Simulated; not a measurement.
# PbCrO3, r2SCAN with spin-orbit coupling: a self-consistent calculation at fixed positions

Program: an electronic-structure code (development build), plane waves with its own PAW datasets. The cell is a known structure type with other elements put in, at an estimated volume. It was generated, and needn't be a real material.

## Input

Lengths are in Å, energies in eV and positions fractional. Keys for the starting density, mixing and convergence are left out.

```yaml
crystal:
  lattice:
    - [3.967495, 0.0, 0.0]
    - [0.0, 3.967495, 0.0]
    - [0.0, 0.0, 3.967495]
  atoms:
    - { symbol: Pb, position: [0.0, 0.0, 0.0] }
    - { symbol: Cr, position: [0.5, 0.5, 0.5], spin: 3, spin_axis: [0.0, 0.0, 1.0] }
    - { symbol: O, position: [0.0, 0.5, 0.5] }
    - { symbol: O, position: [0.5, 0.0, 0.5] }
    - { symbol: O, position: [0.5, 0.5, 0.0] }
kpoints:
  mp_grid: { grid: [5, 5, 5], shift: [0.0, 0.0, 0.0] }
magnetization:
  noncollinear: true
  spin_orbit: true
scf:
  occupations: { method: cold, width: 0.0424 }
hamiltonian:
  pseudopotentials: { kind: paw_fr }
  xc: r2scan
basis:
  ecutwfc: 500
```

## Result

- Free energy: -16975.1396 eV per cell, -3395.0279 eV per atom (its zero depends on the PAW datasets)
- Energy extrapolated to zero smearing: -16975.1398 eV per cell
- Valence electrons: 46
- k-points at the start of the run: 18
- Spin: spinor wavefunctions
- Total spin moment of the cell: about (0.0, 0.0, 2.0) μB

Electrons near each atom are the smooth valence density's integral over a sphere (radii in Å: Pb 1.40, Cr 1.40, O 0.95). The spheres may overlap, only waves up to 11 Å⁻¹ are summed, and the values aren't ionic charges. The spin moments are the program's own, under a smooth weight round each atom that overlaps its neighbours', so an atom can show some of a neighbour's spin and they needn't add up to the total.

| Atom | Electrons | Spin moment (x, y, z), μB |
|---|---|---|
| Pb 1 | 11.73 | 0.00, 0.00, -0.02 |
| Cr 2 | 13.93 | 0.00, 0.00, 2.06 |
| O 3 | 5.65 | 0.00, 0.00, 0.09 |
| O 4 | 5.65 | 0.00, 0.00, 0.09 |
| O 5 | 5.65 | 0.00, 0.00, 0.09 |

Long-wave Fourier components of the smooth valence density, as its integral over the cell times exp(-iG·r), in electrons:

| h k l | d, Å | Re | Im |
|---|---|---|---|
| 0 0 1 | 3.967 | -6.43 | 0.00 |
| 0 1 0 | 3.967 | -6.43 | 0.00 |
| 1 0 0 | 3.967 | -6.43 | 0.00 |
| 0 1 1 | 2.805 | 11.4 | 0.00 |
| 0 1 -1 | 2.805 | 11.4 | 0.00 |
| 1 0 1 | 2.805 | 11.4 | 0.00 |
| 1 0 -1 | 2.805 | 11.4 | 0.00 |
| 1 1 0 | 2.805 | 11.4 | 0.00 |
| 1 -1 0 | 2.805 | 11.4 | 0.00 |
| 1 1 1 | 2.291 | 8.59 | 0.00 |
| 1 1 -1 | 2.291 | 8.59 | 0.00 |
| 1 -1 1 | 2.291 | 8.59 | 0.00 |
| 1 -1 -1 | 2.291 | 8.59 | 0.00 |
| 0 0 2 | 1.984 | 19.7 | 0.00 |

This state isn't known to be the ground state.
